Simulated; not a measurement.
# Si4Ru4Er2, PBE +U: a self-consistent calculation at fixed positions

Program: an electronic-structure code (development build), plane waves with its own PAW datasets. The cell is strained, with displaced atoms. It was generated, and needn't be a real material.

## Input

Lengths are in Å, energies in eV and positions fractional. Keys for the starting density, mixing and convergence are left out.

```yaml
crystal:
  lattice:
    - [-1.956781, 5.846274, 4.755145]
    - [3.822427, 0.005942, -0.044703]
    - [1.968665, 2.226044, -5.091558]
  atoms:
    - { symbol: Si, position: [0.200388, 0.331344, 0.450538] }
    - { symbol: Si, position: [0.697154, 0.37625, 0.939222] }
    - { symbol: Si, position: [0.290268, 0.590045, 0.054859] }
    - { symbol: Si, position: [0.814607, 0.607665, 0.561697] }
    - { symbol: Ru, position: [0.337664, 0.216106, 0.842127], spin: 2.0 }
    - { symbol: Ru, position: [0.858494, 0.212678, 0.362824], spin: 2.0 }
    - { symbol: Ru, position: [0.114321, 0.768953, 0.621184], spin: 2.0 }
    - { symbol: Ru, position: [0.634381, 0.73839, 0.121435], spin: 2.0 }
    - { symbol: Er, position: [0.025226, 0.027132, 0.013645], spin: 3.0 }
    - { symbol: Er, position: [0.485596, 0.953382, 0.490718], spin: 3.0 }
kpoints:
  mp_grid: { grid: [3, 5, 4], shift: [0.5, 0.0, 0.0] }
magnetization:
  spin_polarized: true
scf:
  occupations: { method: fermi_dirac, width: 0.0623 }
hamiltonian:
  pseudopotentials: { kind: paw }
  xc: pbe
  hubbard:
    projectors: all-electron-ortho-atomic
    sites: [{ species: Er, l: f, u: 7.53, j: 0.9 }]
basis:
  ecutwfc: 420
```

## Result

- Free energy: -50238.1665 eV per cell, -5023.8166 eV per atom (its zero depends on the PAW datasets)
- Energy extrapolated to zero smearing: -50238.1237 eV per cell
- Valence electrons: 124
- k-points at the start of the run: 31
- Spin: collinear
- Total spin moment of the cell: about 6.1 μB

Electrons near each atom are the smooth valence density's integral over a sphere (radii in Å: Si 1.40, Ru 1.40, Er 1.40). The spheres may overlap, only waves up to 11 Å⁻¹ are summed, and the values aren't ionic charges. The spin moments are the program's own, from other spheres that don't overlap.

| Atom | Electrons | Spin moment, μB |
|---|---|---|
| Si 1 | 4.73 | 0.00 |
| Si 2 | 4.13 | 0.00 |
| Si 3 | 4.17 | 0.00 |
| Si 4 | 4.40 | 0.00 |
| Ru 5 | 15.80 | 0.00 |
| Ru 6 | 15.72 | 0.00 |
| Ru 7 | 15.94 | 0.00 |
| Ru 8 | 15.58 | 0.00 |
| Er 9 | 20.01 | 3.01 |
| Er 10 | 19.88 | 3.03 |

Long-wave Fourier components of the smooth valence density, as its integral over the cell times exp(-iG·r), in electrons:

| h k l | d, Å | Re | Im |
|---|---|---|---|
| 1 0 0 | 7.257 | 3.12 | -4.98 |
| 0 0 1 | 5.338 | -1.47 | -1.37 |
| 1 0 -1 | 4.971 | -15.9 | -0.96 |
| 1 0 1 | 3.844 | 34.1 | -0.24 |
| 2 0 0 | 3.629 | 18.4 | -3.43 |
| 1 -1 -1 | 3.594 | 22.1 | -1.70 |
| 0 1 0 | 3.541 | 31.7 | 1.65 |
| 2 0 -1 | 3.454 | -3.57 | -7.00 |
| 0 1 1 | 3.436 | -1.07 | -6.84 |
| 1 -1 0 | 3.408 | 4.43 | 1.78 |
| 2 -1 -1 | 3.042 | -3.91 | 4.05 |
| 1 1 0 | 2.996 | 0.02 | -11.5 |
| 1 1 1 | 2.774 | -5.25 | -8.43 |
| 2 -1 0 | 2.769 | -4.91 | -6.70 |

This state isn't known to be the ground state. An open f shell has many self-consistent states, and a run often ends in a higher one.
